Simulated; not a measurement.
# Te4ZrC2, a composed functional: a self-consistent calculation at fixed positions

Program: an electronic-structure code (development build), plane waves with its own PAW datasets. The cell is a known structure type with other elements put in, at an estimated volume, with no exact symmetry. It was generated, and needn't be a real material.

## Input

Lengths are in Å, energies in eV and positions fractional. Keys for the starting density, mixing and convergence are left out.

```yaml
crystal:
  lattice:
    - [0.09172043, 5.97345791, -0.07615967]
    - [5.96058786, 0.09172043, -0.09257817]
    - [3.12017912, 3.10993953, -6.10858538]
  atoms:
    - { symbol: Te, position: [0.403268, 0.381454, 0.735058] }
    - { symbol: Te, position: [0.605418, 0.113271, 0.25935] }
    - { symbol: Te, position: [0.882702, 0.878004, 0.773387] }
    - { symbol: Te, position: [0.138871, 0.642174, 0.230128] }
    - { symbol: Zr, position: [0.973963, 0.979172, 0.031764] }
    - { symbol: C, position: [0.771, 0.254909, 0.485201] }
    - { symbol: C, position: [0.512881, 0.535241, 0.982849] }
kpoints:
  mp_grid: { grid: [4, 4, 3], shift: [0.5, 0.5, 0.5] }
magnetization:
  spin_polarized: false
scf:
  occupations: { method: cold, width: 0.0812 }
  lower_state_search: "off"
hamiltonian:
  pseudopotentials: { kind: paw }
  xc: { exchange: r2scan, correlation: pbesol }
basis:
  ecutwfc: 500
```

## Result

- Free energy: -32714.8566 eV per cell, -4673.5509 eV per atom (its zero depends on the PAW datasets)
- Energy extrapolated to zero smearing: -32714.8566 eV per cell
- Valence electrons: 84
- k-points at the start of the run: 24
- Spin: not polarised

Electrons near each atom are the smooth valence density's integral over a sphere (radii in Å: Te 1.40, Zr 1.40, C 1.06). The spheres may overlap, only waves up to 11 Å⁻¹ are summed, and the values aren't ionic charges.

| Atom | Electrons |
|---|---|
| Te 1 | 13.99 |
| Te 2 | 14.14 |
| Te 3 | 14.14 |
| Te 4 | 14.23 |
| Zr 5 | 10.47 |
| C 6 | 3.08 |
| C 7 | 3.13 |

Long-wave Fourier components of the smooth valence density, as its integral over the cell times exp(-iG·r), in electrons:

| h k l | d, Å | Re | Im |
|---|---|---|---|
| 0 0 1 | 6.021 | 11.1 | -1.96 |
| 0 1 1 | 5.405 | 7.91 | 4.90 |
| 1 0 1 | 5.402 | 6.78 | -2.54 |
| 1 0 0 | 5.296 | 3.27 | 4.32 |
| 0 1 0 | 5.275 | 7.37 | 0.54 |
| 1 1 1 | 4.282 | 8.28 | 5.27 |
| 1 -1 0 | 4.154 | 7.75 | -1.86 |
| 1 1 2 | 3.557 | 9.49 | -42.9 |
| 1 -1 -1 | 3.426 | 10.4 | -40.2 |
| 1 1 0 | 3.425 | 14.4 | 42.0 |
| 1 -1 1 | 3.413 | 12.4 | 40.7 |
| 0 1 2 | 3.377 | 2.73 | 0.91 |
| 1 0 2 | 3.370 | 0.82 | 2.15 |
| 1 0 -1 | 3.293 | 8.85 | 0.14 |

This state isn't known to be the ground state.
